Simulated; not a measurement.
# Hg2Sn2Se4, a composed functional: a self-consistent calculation at fixed positions

Program: an electronic-structure code (development build), plane waves with its own PAW datasets. The cell is a known structure type with other elements put in, at an estimated volume. It was generated, and needn't be a real material.

## Input

Lengths are in Å, energies in eV and positions fractional. Keys for the starting density, mixing and convergence are left out.

```yaml
crystal:
  lattice:
    - [0.0, 6.084361, 0.0]
    - [6.084361, 0.0, 0.0]
    - [3.04218, 3.04218, -5.969475]
  atoms:
    - { symbol: Hg, position: [0.0, 0.0, 0.0] }
    - { symbol: Hg, position: [0.75, 0.25, 0.5] }
    - { symbol: Sn, position: [0.5, 0.5, 0.0] }
    - { symbol: Sn, position: [0.25, 0.75, 0.5] }
    - { symbol: Se, position: [0.375, 0.37562, 0.75] }
    - { symbol: Se, position: [0.62438, 0.125, 0.25] }
    - { symbol: Se, position: [0.875, 0.87438, 0.75] }
    - { symbol: Se, position: [0.12562, 0.625, 0.25] }
kpoints:
  mp_grid: { grid: [4, 4, 3], shift: [0.0, 0.0, 0.0] }
magnetization:
  spin_polarized: false
scf:
  occupations: { method: fermi_dirac }
  lower_state_search: "off"
hamiltonian:
  pseudopotentials: { kind: paw }
  xc: { exchange: rpw86, correlation: lyp }
basis:
  ecutwfc: 420
```

## Result

- Free energy: -61908.3473 eV per cell, -7738.5434 eV per atom (its zero depends on the PAW datasets)
- Energy extrapolated to zero smearing: -61908.2886 eV per cell
- Valence electrons: 132
- k-points at the start of the run: 17
- Spin: not polarised

Electrons near each atom are the smooth valence density's integral over a sphere (radii in Å: Hg 1.40, Sn 1.40, Se 1.40). The spheres may overlap, only waves up to 11 Å⁻¹ are summed, and the values aren't ionic charges.

| Atom | Electrons |
|---|---|
| Hg 1 | 18.69 |
| Hg 2 | 18.69 |
| Sn 3 | 12.37 |
| Sn 4 | 12.37 |
| Se 5 | 15.18 |
| Se 6 | 15.18 |
| Se 7 | 15.18 |
| Se 8 | 15.18 |

Long-wave Fourier components of the smooth valence density, as its integral over the cell times exp(-iG·r), in electrons:

| h k l | d, Å | Re | Im |
|---|---|---|---|
| 0 1 1 | 5.421 | 5.52 | 5.52 |
| 1 0 1 | 5.421 | 5.52 | -5.52 |
| 0 1 0 | 5.421 | 5.52 | -5.52 |
| 1 0 0 | 5.421 | 5.52 | 5.52 |
| 1 -1 1 | 3.490 | 46.2 | 47.8 |
| 1 -1 -1 | 3.490 | 46.2 | -47.8 |
| 1 1 0 | 3.490 | 46.2 | 47.8 |
| 1 1 2 | 3.490 | 46.2 | -47.8 |
| 0 1 2 | 3.330 | 4.72 | -4.72 |
| 1 0 2 | 3.330 | 4.72 | 4.72 |
| 0 1 -1 | 3.330 | 4.72 | 4.72 |
| 1 0 -1 | 3.330 | 4.72 | -4.72 |
| 0 2 1 | 3.042 | -2.27 | 0.00 |
| 2 0 1 | 3.042 | -2.27 | 0.00 |

This state isn't known to be the ground state.
